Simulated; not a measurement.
# Ga, r2SCAN: a self-consistent calculation at fixed positions

Program: an electronic-structure code (development build), plane waves with its own PAW datasets. The system is an isolated atom, molecule or cluster in a periodic box.

## Input

Lengths are in Å, energies in eV and positions fractional. Keys for the starting density, mixing and convergence are left out.

```yaml
crystal:
  lattice:
    - [7.399436, 0.0, 0.0]
    - [0.0, 7.980478, 0.0]
    - [0.0, 0.0, 7.744038]
  atoms:
    - { symbol: Ga, position: [0.5, 0.5, 0.5], spin: 2.0 }
kpoints:
  mp_grid: { grid: [1, 1, 1], shift: [0.0, 0.0, 0.0] }
magnetization:
  spin_polarized: true
scf:
  occupations: { method: fermi_dirac }
hamiltonian:
  pseudopotentials: { kind: paw }
  xc: r2scan
basis:
  ecutwfc: 500
total_charge: -1
```

## Result

- Free energy: -3789.1637 eV per cell, -3789.1637 eV per atom (its zero depends on the PAW datasets)
- Energy extrapolated to zero smearing: -3789.1166 eV per cell
- Valence electrons: 14
- k-points at the start of the run: 1
- Spin: collinear
- Total spin moment of the cell: about 2.0 μB

Electrons near each atom are the smooth valence density's integral over a sphere (radii in Å: Ga 1.40). The spheres may overlap, only waves up to 11 Å⁻¹ are summed, and the values aren't ionic charges. The spin moments are the program's own, from other spheres that don't overlap.

| Atom | Electrons | Spin moment, μB |
|---|---|---|
| Ga 1 | 11.60 | 1.83 |

Long-wave Fourier components of the smooth valence density, as its integral over the cell times exp(-iG·r), in electrons:

| h k l | d, Å | Re | Im |
|---|---|---|---|
| 0 1 0 | 7.981 | -12.5 | 0.00 |
| 0 0 1 | 7.744 | -12.4 | 0.00 |
| 1 0 0 | 7.399 | -12.6 | 0.00 |
| 0 1 1 | 5.558 | 11.5 | 0.00 |
| 0 1 -1 | 5.558 | 11.5 | 0.00 |
| 1 1 0 | 5.426 | 11.6 | 0.00 |
| 1 -1 0 | 5.426 | 11.6 | 0.00 |
| 1 0 1 | 5.350 | 11.5 | 0.00 |
| 1 0 -1 | 5.350 | 11.5 | 0.00 |
| 1 1 1 | 4.444 | -10.8 | 0.00 |
| 1 1 -1 | 4.444 | -10.8 | 0.00 |
| 1 -1 1 | 4.444 | -10.8 | 0.00 |
| 1 -1 -1 | 4.444 | -10.8 | 0.00 |
| 0 2 0 | 3.990 | 10.1 | 0.00 |

This state isn't known to be the ground state.
